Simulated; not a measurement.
# SmO6Ba2Re, a composed functional: a self-consistent calculation at fixed positions

Program: an electronic-structure code (development build), plane waves with its own PAW datasets. The cell matches entry 1534221 of the Crystallography Open Database, at 1.030 times its volume per atom.

## Input

Lengths are in Å, energies in eV and positions fractional. Keys for the starting density, mixing and convergence are left out.

```yaml
crystal:
  lattice:
    - [0.0, 4.270413, 4.270413]
    - [4.270413, 0.0, 4.270413]
    - [4.270413, 4.270413, 0.0]
  atoms:
    - { symbol: Sm, position: [0.5, 0.5, 0.5] }
    - { symbol: O, position: [0.75, 0.25, 0.25] }
    - { symbol: O, position: [0.25, 0.75, 0.25] }
    - { symbol: O, position: [0.25, 0.75, 0.75] }
    - { symbol: O, position: [0.75, 0.25, 0.75] }
    - { symbol: O, position: [0.25, 0.25, 0.75] }
    - { symbol: O, position: [0.75, 0.75, 0.25] }
    - { symbol: Ba, position: [0.25, 0.25, 0.25] }
    - { symbol: Ba, position: [0.75, 0.75, 0.75] }
    - { symbol: Re, position: [0.0, 0.0, 0.0] }
kpoints:
  mp_grid: { grid: [4, 4, 4], shift: [0.0, 0.0, 0.0] }
magnetization:
  spin_polarized: false
scf:
  occupations: { method: fermi_dirac }
  lower_state_search: standard
hamiltonian:
  pseudopotentials: { kind: paw }
  xc: { exchange: r2scan, correlation: pbe }
basis:
  ecutwfc: 500
```

## Result

- Free energy: -34480.7395 eV per cell, -3448.0739 eV per atom (its zero depends on the PAW datasets)
- Energy extrapolated to zero smearing: -34480.5886 eV per cell
- Valence electrons: 87
- k-points at the start of the run: 8
- Spin: not polarised

Electrons near each atom are the smooth valence density's integral over a sphere (radii in Å: Sm 1.40, O 0.95, Ba 1.40, Re 1.40). The spheres may overlap, only waves up to 11 Å⁻¹ are summed, and the values aren't ionic charges.

| Atom | Electrons |
|---|---|
| Sm 1 | 14.26 |
| O 2 | 5.69 |
| O 3 | 5.69 |
| O 4 | 5.69 |
| O 5 | 5.69 |
| O 6 | 5.69 |
| O 7 | 5.69 |
| Ba 8 | 7.33 |
| Ba 9 | 7.33 |
| Re 10 | 13.38 |

Long-wave Fourier components of the smooth valence density, as its integral over the cell times exp(-iG·r), in electrons:

| h k l | d, Å | Re | Im |
|---|---|---|---|
| 0 0 1 | 4.931 | -0.74 | 0.00 |
| 0 1 0 | 4.931 | -0.74 | 0.00 |
| 1 0 0 | 4.931 | -0.74 | 0.00 |
| 1 1 1 | 4.931 | -0.74 | 0.00 |
| 0 1 1 | 4.270 | 21.5 | 0.00 |
| 1 0 1 | 4.270 | 21.5 | 0.00 |
| 1 1 0 | 4.270 | 21.5 | 0.00 |
| 0 1 -1 | 3.020 | 14.5 | 0.00 |
| 1 0 -1 | 3.020 | 14.5 | 0.00 |
| 1 1 2 | 3.020 | 14.5 | 0.00 |
| 1 2 1 | 3.020 | 14.5 | 0.00 |
| 1 -1 0 | 3.020 | 14.5 | 0.00 |
| 2 1 1 | 3.020 | 14.5 | 0.00 |
| 0 1 2 | 2.575 | -0.56 | 0.00 |

This state isn't known to be the ground state.
